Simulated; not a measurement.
# Si4N6Na2, r2SCAN: a self-consistent calculation at fixed positions

Program: an electronic-structure code (development build), plane waves with its own PAW datasets. The cell matches entry 4030500 of the Crystallography Open Database, at 0.971 times its volume per atom.

## Input

Lengths are in Å, energies in eV and positions fractional. Keys for the starting density, mixing and convergence are left out.

```yaml
crystal:
  lattice:
    - [4.687649, 2.724065, 0.0]
    - [4.687649, -2.724065, 0.0]
    - [0.0, 0.0, -4.830239]
  atoms:
    - { symbol: Si, position: [0.019, 0.323, 0.0] }
    - { symbol: Si, position: [0.981, 0.677, 0.5] }
    - { symbol: Si, position: [0.677, 0.981, 0.0] }
    - { symbol: Si, position: [0.323, 0.019, 0.5] }
    - { symbol: "N", position: [0.077, 0.373, 0.627] }
    - { symbol: "N", position: [0.923, 0.627, 0.127] }
    - { symbol: "N", position: [0.627, 0.923, 0.627] }
    - { symbol: "N", position: [0.373, 0.077, 0.127] }
    - { symbol: "N", position: [0.195, 0.805, 0.524] }
    - { symbol: "N", position: [0.805, 0.195, 0.024] }
    - { symbol: Na, position: [0.343, 0.657, 0.025] }
    - { symbol: Na, position: [0.657, 0.343, 0.525] }
kpoints:
  mp_grid: { grid: [4, 4, 4], shift: [0.0, 0.0, 0.5] }
magnetization:
  spin_polarized: false
scf:
  occupations: { method: fermi_dirac }
  lower_state_search: "off"
hamiltonian:
  pseudopotentials: { kind: paw }
  xc: r2scan
basis:
  ecutwfc: 500
```

## Result

- Free energy: -7854.7179 eV per cell, -654.5598 eV per atom (its zero depends on the PAW datasets)
- Energy extrapolated to zero smearing: -7854.7179 eV per cell
- Valence electrons: 64
- k-points at the start of the run: 14
- Spin: not polarised

Electrons near each atom are the smooth valence density's integral over a sphere (radii in Å: Si 1.40, N 1.02, Na 1.40). The spheres may overlap, only waves up to 11 Å⁻¹ are summed, and the values aren't ionic charges.

| Atom | Electrons |
|---|---|
| Si 1 | 6.04 |
| Si 2 | 6.04 |
| Si 3 | 6.04 |
| Si 4 | 6.04 |
| N 5 | 5.40 |
| N 6 | 5.40 |
| N 7 | 5.40 |
| N 8 | 5.40 |
| N 9 | 5.36 |
| N 10 | 5.36 |
| Na 11 | 8.47 |
| Na 12 | 8.47 |

Long-wave Fourier components of the smooth valence density, as its integral over the cell times exp(-iG·r), in electrons:

| h k l | d, Å | Re | Im |
|---|---|---|---|
| 0 1 0 | 4.710 | -1.38 | 0.00 |
| 1 0 0 | 4.710 | -1.38 | 0.00 |
| 1 1 0 | 4.688 | 2.82 | 0.00 |
| 0 1 1 | 3.372 | 2.13 | 3.59 |
| 0 1 -1 | 3.372 | -2.13 | 3.59 |
| 1 0 1 | 3.372 | -2.13 | -3.59 |
| 1 0 -1 | 3.372 | 2.13 | -3.59 |
| 1 -1 0 | 2.724 | -15.1 | 0.00 |
| 1 2 0 | 2.711 | -9.74 | 0.00 |
| 2 1 0 | 2.711 | -9.74 | 0.00 |
| 0 0 2 | 2.415 | 18.6 | -17.3 |
| 1 -1 1 | 2.373 | -5.69 | 8.22 |
| 1 -1 -1 | 2.373 | 5.69 | 8.22 |
| 1 2 1 | 2.364 | -2.19 | 2.81 |

This state isn't known to be the ground state.
